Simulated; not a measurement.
# Si4Er2Ni4, PBE: a self-consistent calculation at fixed positions

Program: an electronic-structure code (development build), plane waves with its own PAW datasets. The cell is a known structure type with other elements put in, at an estimated volume. It was generated, and needn't be a real material.

## Input

Lengths are in Å, energies in eV and positions fractional. Keys for the starting density, mixing and convergence are left out.

```yaml
crystal:
  lattice:
    - [1.9666512, 5.89995359, -4.75966236]
    - [3.93330239, 0.0, 0.0]
    - [-1.9666512, 1.9666512, 4.75966236]
  atoms:
    - { symbol: Si, position: [0.308, 0.384, 0.076], spin: 0.0 }
    - { symbol: Si, position: [0.808, 0.384, 0.576], spin: 0.0 }
    - { symbol: Si, position: [0.192, 0.616, 0.424], spin: 0.0 }
    - { symbol: Si, position: [0.692, 0.616, 0.924], spin: 0.0 }
    - { symbol: Er, position: [0.0, 0.0, 0.0], spin: 3.0 }
    - { symbol: Er, position: [0.5, 0.0, 0.5], spin: -3.0 }
    - { symbol: Ni, position: [0.125, 0.25, 0.625], spin: 2.0 }
    - { symbol: Ni, position: [0.625, 0.25, 0.125], spin: -2.0 }
    - { symbol: Ni, position: [0.375, 0.75, 0.875], spin: 2.0 }
    - { symbol: Ni, position: [0.875, 0.75, 0.375], spin: -2.0 }
kpoints:
  mp_grid: { grid: [3, 5, 4], shift: [0.0, 0.5, 0.0] }
magnetization:
  spin_polarized: true
scf:
  occupations: { method: fermi_dirac, width: 0.0802 }
hamiltonian:
  pseudopotentials: { kind: paw }
  xc: pbe
basis:
  ecutwfc: 420
```

## Result

- Free energy: -50084.2172 eV per cell, -5008.4217 eV per atom (its zero depends on the PAW datasets)
- Energy extrapolated to zero smearing: -50084.0881 eV per cell
- Valence electrons: 132
- k-points at the start of the run: 31
- Spin: collinear
- Total spin moment of the cell: about 0.0 μB

Electrons near each atom are the smooth valence density's integral over a sphere (radii in Å: Si 1.40, Er 1.40, Ni 1.38). The spheres may overlap, only waves up to 11 Å⁻¹ are summed, and the values aren't ionic charges. The spin moments are the program's own, from other spheres that don't overlap.

| Atom | Electrons | Spin moment, μB |
|---|---|---|
| Si 1 | 3.83 | 0.00 |
| Si 2 | 3.83 | 0.00 |
| Si 3 | 3.83 | 0.00 |
| Si 4 | 3.83 | 0.00 |
| Er 5 | 20.00 | 2.67 |
| Er 6 | 20.00 | -2.67 |
| Ni 7 | 17.94 | 0.01 |
| Ni 8 | 17.94 | -0.01 |
| Ni 9 | 17.94 | -0.01 |
| Ni 10 | 17.94 | 0.01 |

Long-wave Fourier components of the smooth valence density, as its integral over the cell times exp(-iG·r), in electrons:

| h k l | d, Å | Re | Im |
|---|---|---|---|
| 1 0 -1 | 4.760 | -26.4 | 0.00 |
| 1 0 1 | 3.635 | 27.2 | 0.00 |
| 2 0 0 | 3.635 | 27.2 | 0.00 |
| 0 1 0 | 3.635 | 27.2 | 0.00 |
| 1 1 -1 | 3.635 | 27.2 | 0.00 |
| 1 -1 1 | 2.781 | -21.6 | 0.00 |
| 2 1 0 | 2.781 | -21.6 | 0.00 |
| 0 0 2 | 2.470 | 26.1 | 0.00 |
| 3 0 -1 | 2.470 | 26.1 | 0.00 |
| 1 -1 -1 | 2.470 | 26.1 | 0.00 |
| 2 1 -2 | 2.470 | 26.1 | 0.00 |
| 0 1 -2 | 2.401 | 72.5 | 0.00 |
| 1 1 1 | 2.401 | 72.5 | 0.00 |
| 3 1 -1 | 2.401 | 72.5 | 0.00 |

This state isn't known to be the ground state. An open f shell has many self-consistent states, and a run often ends in a higher one.
